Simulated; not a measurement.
# ScV2O8K3, a composed functional: a self-consistent calculation at fixed positions

Program: an electronic-structure code (development build), plane waves with its own PAW datasets. The cell is strained, with displaced atoms. It was generated, and needn't be a real material.

## Input

Lengths are in Å, energies in eV and positions fractional. Keys for the starting density, mixing and convergence are left out.

```yaml
crystal:
  lattice:
    - [5.82302725, 0.14530919, -0.03112646]
    - [-2.7856721, 4.93275634, 0.07903148]
    - [-0.04036536, 0.09503961, 7.76185494]
  atoms:
    - { symbol: Sc, position: [0.00294653, 0.99636756, 0.49948056] }
    - { symbol: V, position: [0.67456615, 0.3264477, 0.75165325] }
    - { symbol: V, position: [0.33252112, 0.66854849, 0.2604837] }
    - { symbol: O, position: [0.67295212, 0.34543786, 0.97764081] }
    - { symbol: O, position: [0.31969784, 0.65558213, 0.0191128] }
    - { symbol: O, position: [0.32445983, 0.17776021, 0.66173721] }
    - { symbol: O, position: [0.81807602, 0.15091595, 0.66733286] }
    - { symbol: O, position: [0.82016819, 0.65301726, 0.6644942] }
    - { symbol: O, position: [0.17209704, 0.34931297, 0.3279279] }
    - { symbol: O, position: [0.17352121, 0.83401918, 0.33522072] }
    - { symbol: O, position: [0.66461939, 0.82801718, 0.3346313] }
    - { symbol: K, position: [0.64809064, 0.31900926, 0.3109547] }
    - { symbol: K, position: [0.34860332, 0.67967514, 0.7062984] }
    - { symbol: K, position: [0.99119448, 0.9760721, 0.00118942] }
kpoints:
  mp_grid: { grid: [4, 4, 3], shift: [0.5, 0.5, 0.0] }
magnetization:
  spin_polarized: false
scf:
  occupations: { method: fermi_dirac, width: 0.0195 }
  lower_state_search: "off"
hamiltonian:
  pseudopotentials: { kind: paw }
  xc: { exchange: r2scan, correlation: pbe }
basis:
  ecutwfc: 500
```

## Result

- Free energy: -17166.9408 eV per cell, -1226.2101 eV per atom (its zero depends on the PAW datasets)
- Energy extrapolated to zero smearing: -17166.9408 eV per cell
- Valence electrons: 112
- k-points at the start of the run: 24
- Spin: not polarised

Electrons near each atom are the smooth valence density's integral over a sphere (radii in Å: Sc 1.40, V 1.40, O 0.95, K 1.40). The spheres may overlap, only waves up to 11 Å⁻¹ are summed, and the values aren't ionic charges.

| Atom | Electrons |
|---|---|
| Sc 1 | 9.75 |
| V 2 | 13.93 |
| V 3 | 14.23 |
| O 4 | 5.63 |
| O 5 | 5.58 |
| O 6 | 5.68 |
| O 7 | 5.77 |
| O 8 | 5.75 |
| O 9 | 5.80 |
| O 10 | 5.79 |
| O 11 | 5.72 |
| K 12 | 7.87 |
| K 13 | 7.89 |
| K 14 | 7.80 |

Long-wave Fourier components of the smooth valence density, as its integral over the cell times exp(-iG·r), in electrons:

| h k l | d, Å | Re | Im |
|---|---|---|---|
| 0 0 1 | 7.760 | -13.5 | 0.19 |
| 1 0 0 | 5.142 | -3.38 | 0.25 |
| 0 1 0 | 5.000 | -2.21 | 1.37 |
| 1 -1 0 | 4.922 | -2.56 | -0.13 |
| 1 0 1 | 4.292 | -22.6 | 0.47 |
| 1 0 -1 | 4.281 | 11.8 | 0.39 |
| 0 1 1 | 4.252 | 7.95 | 0.87 |
| 1 -1 -1 | 4.199 | -21.9 | -0.19 |
| 0 1 -1 | 4.155 | -23.3 | 0.20 |
| 1 -1 1 | 4.115 | 7.66 | -0.49 |
| 0 0 2 | 3.880 | -20.0 | 2.31 |
| 0 1 2 | 3.103 | 15.4 | -0.51 |
| 1 0 2 | 3.101 | 18.7 | -0.85 |
| 1 0 -2 | 3.093 | 17.4 | 1.68 |

This state isn't known to be the ground state.
